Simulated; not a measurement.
# Al3GaVCdSi, PBE: a self-consistent calculation at fixed positions

Program: an electronic-structure code (development build), plane waves with its own PAW datasets. The cell is a crystal's, with a point defect. It was generated, and needn't be a real material.

## Input

Lengths are in Å, energies in eV and positions fractional. Keys for the starting density, mixing and convergence are left out.

```yaml
crystal:
  lattice:
    - [3.517073, -0.01436, 0.003988]
    - [-1.770973, 3.00779, 0.006276]
    - [0.012963, 0.031037, 11.424632]
  atoms:
    - { symbol: Al, position: [0.982892, 0.96169, 0.336719] }
    - { symbol: Al, position: [0.345644, 0.675517, 0.102767] }
    - { symbol: Ga, position: [0.309896, 0.708529, 0.290012] }
    - { symbol: V, position: [0.353656, 0.663029, 0.810259] }
    - { symbol: Cd, position: [0.042797, 0.002547, 0.525738] }
    - { symbol: Si, position: [0.690545, 0.369862, 0.917246] }
    - { symbol: Al, position: [0.315097, 0.665323, 0.603302] }
kpoints:
  mp_grid: { grid: [6, 6, 2], shift: [0.0, 0.0, 0.0] }
magnetization:
  spin_polarized: false
scf:
  occupations: { method: fermi_dirac }
  lower_state_search: "off"
hamiltonian:
  pseudopotentials: { kind: paw }
  xc: pbe
basis:
  ecutwfc: 420
```

## Result

- Free energy: -17185.3607 eV per cell, -2455.0515 eV per atom (its zero depends on the PAW datasets)
- Energy extrapolated to zero smearing: -17185.2783 eV per cell
- Valence electrons: 59
- k-points at the start of the run: 40
- Spin: not polarised

Electrons near each atom are the smooth valence density's integral over a sphere (radii in Å: Al 1.40, Ga 1.40, V 1.40, Cd 1.40, Si 1.40). The spheres may overlap, only waves up to 11 Å⁻¹ are summed, and the values aren't ionic charges.

| Atom | Electrons |
|---|---|
| Al 1 | 3.56 |
| Al 2 | 2.02 |
| Ga 3 | 13.04 |
| V 4 | 12.29 |
| Cd 5 | 19.56 |
| Si 6 | 3.50 |
| Al 7 | 3.18 |

Long-wave Fourier components of the smooth valence density, as its integral over the cell times exp(-iG·r), in electrons:

| h k l | d, Å | Re | Im |
|---|---|---|---|
| 0 0 1 | 11.425 | -15.8 | 2.09 |
| 0 0 2 | 5.712 | -0.13 | 8.30 |
| 0 0 3 | 3.808 | -14.2 | 12.5 |
| 1 -1 0 | 3.045 | 2.11 | 9.65 |
| 1 0 0 | 3.023 | 4.20 | -18.6 |
| 0 1 0 | 3.001 | 6.00 | 16.0 |
| 1 -1 -1 | 2.943 | -11.4 | -1.64 |
| 1 -1 1 | 2.942 | -13.5 | 9.71 |
| 1 0 1 | 2.926 | -16.0 | 4.08 |
| 1 0 -1 | 2.919 | -12.3 | 3.86 |
| 0 1 1 | 2.906 | -12.3 | -0.42 |
| 0 1 -1 | 2.898 | -17.1 | 0.28 |
| 0 0 4 | 2.856 | 14.1 | -23.0 |
| 1 -1 -2 | 2.688 | 26.3 | -3.94 |

This state isn't known to be the ground state.
